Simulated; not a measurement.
# Sn4Cu4Gd3, r2SCAN: a self-consistent calculation at fixed positions

Program: an electronic-structure code (development build), plane waves with its own PAW datasets. The cell is disordered. It was generated, and needn't be a real material.

## Input

Lengths are in Å, energies in eV and positions fractional. Keys for the starting density, mixing and convergence are left out.

```yaml
crystal:
  lattice:
    - [6.446172, 0.397826, 0.042334]
    - [0.936328, 6.069915, 0.018391]
    - [-0.075627, -0.075391, 6.102198]
  atoms:
    - { symbol: Sn, position: [0.316856, 0.776751, 0.739722] }
    - { symbol: Sn, position: [0.978324, 0.602314, 0.736082] }
    - { symbol: Cu, position: [0.363119, 0.864093, 0.334465] }
    - { symbol: Cu, position: [0.765372, 0.948541, 0.547995] }
    - { symbol: Cu, position: [0.527974, 0.489515, 0.493667] }
    - { symbol: Cu, position: [0.905371, 0.287791, 0.451993] }
    - { symbol: Gd, position: [0.574605, 0.170142, 0.146246] }
    - { symbol: Gd, position: [0.131436, 0.545926, 0.192554] }
    - { symbol: Gd, position: [0.007714, 0.147254, 0.89806] }
    - { symbol: Sn, position: [0.679599, 0.609967, 0.065206] }
    - { symbol: Sn, position: [0.411665, 0.171625, 0.695069] }
kpoints:
  mp_grid: { grid: [3, 3, 3], shift: [0.0, 0.0, 0.0] }
magnetization:
  spin_polarized: false
scf:
  occupations: { method: fermi_dirac, width: 0.0561 }
  lower_state_search: standard
hamiltonian:
  pseudopotentials: { kind: paw }
  xc: r2scan
basis:
  ecutwfc: 500
```

## Result

- Free energy: -78692.6133 eV per cell, -7153.8739 eV per atom (its zero depends on the PAW datasets)
- Energy extrapolated to zero smearing: -78692.5690 eV per cell
- Valence electrons: 186
- k-points at the start of the run: 14
- Spin: not polarised

Electrons near each atom are the smooth valence density's integral over a sphere (radii in Å: Sn 1.40, Cu 1.40, Gd 1.40). The spheres may overlap, only waves up to 11 Å⁻¹ are summed, and the values aren't ionic charges.

| Atom | Electrons |
|---|---|
| Sn 1 | 12.58 |
| Sn 2 | 12.57 |
| Cu 3 | 18.52 |
| Cu 4 | 18.51 |
| Cu 5 | 18.66 |
| Cu 6 | 18.50 |
| Gd 7 | 15.98 |
| Gd 8 | 15.96 |
| Gd 9 | 16.03 |
| Sn 10 | 12.38 |
| Sn 11 | 12.52 |

Long-wave Fourier components of the smooth valence density, as the integral over the cell of the density times exp(-iG·r), in electrons:

| h k l | d, Å | Re | Im |
|---|---|---|---|
| 1 0 0 | 6.310 | -8.90 | 7.27 |
| 0 0 1 | 6.103 | -28.2 | -2.91 |
| 0 1 0 | 6.000 | -2.67 | -4.71 |
| 1 1 0 | 4.901 | 9.89 | -8.93 |
| 1 0 -1 | 4.396 | 11.8 | -25.5 |
| 1 0 1 | 4.377 | 12.5 | 4.56 |
| 0 1 -1 | 4.300 | -2.82 | -11.3 |
| 0 1 1 | 4.258 | -3.07 | 8.82 |
| 1 -1 0 | 3.949 | -26.3 | 12.0 |
| 1 1 -1 | 3.843 | -10.9 | 5.08 |
| 1 1 1 | 3.800 | -18.6 | -1.13 |
| 1 -1 1 | 3.321 | 7.19 | 6.90 |
| 1 -1 -1 | 3.309 | -1.99 | -35.6 |
| 2 0 0 | 3.155 | 20.2 | 15.2 |

This state isn't known to be the ground state. Spin polarisation was switched off, and a magnetic state may lie much lower.
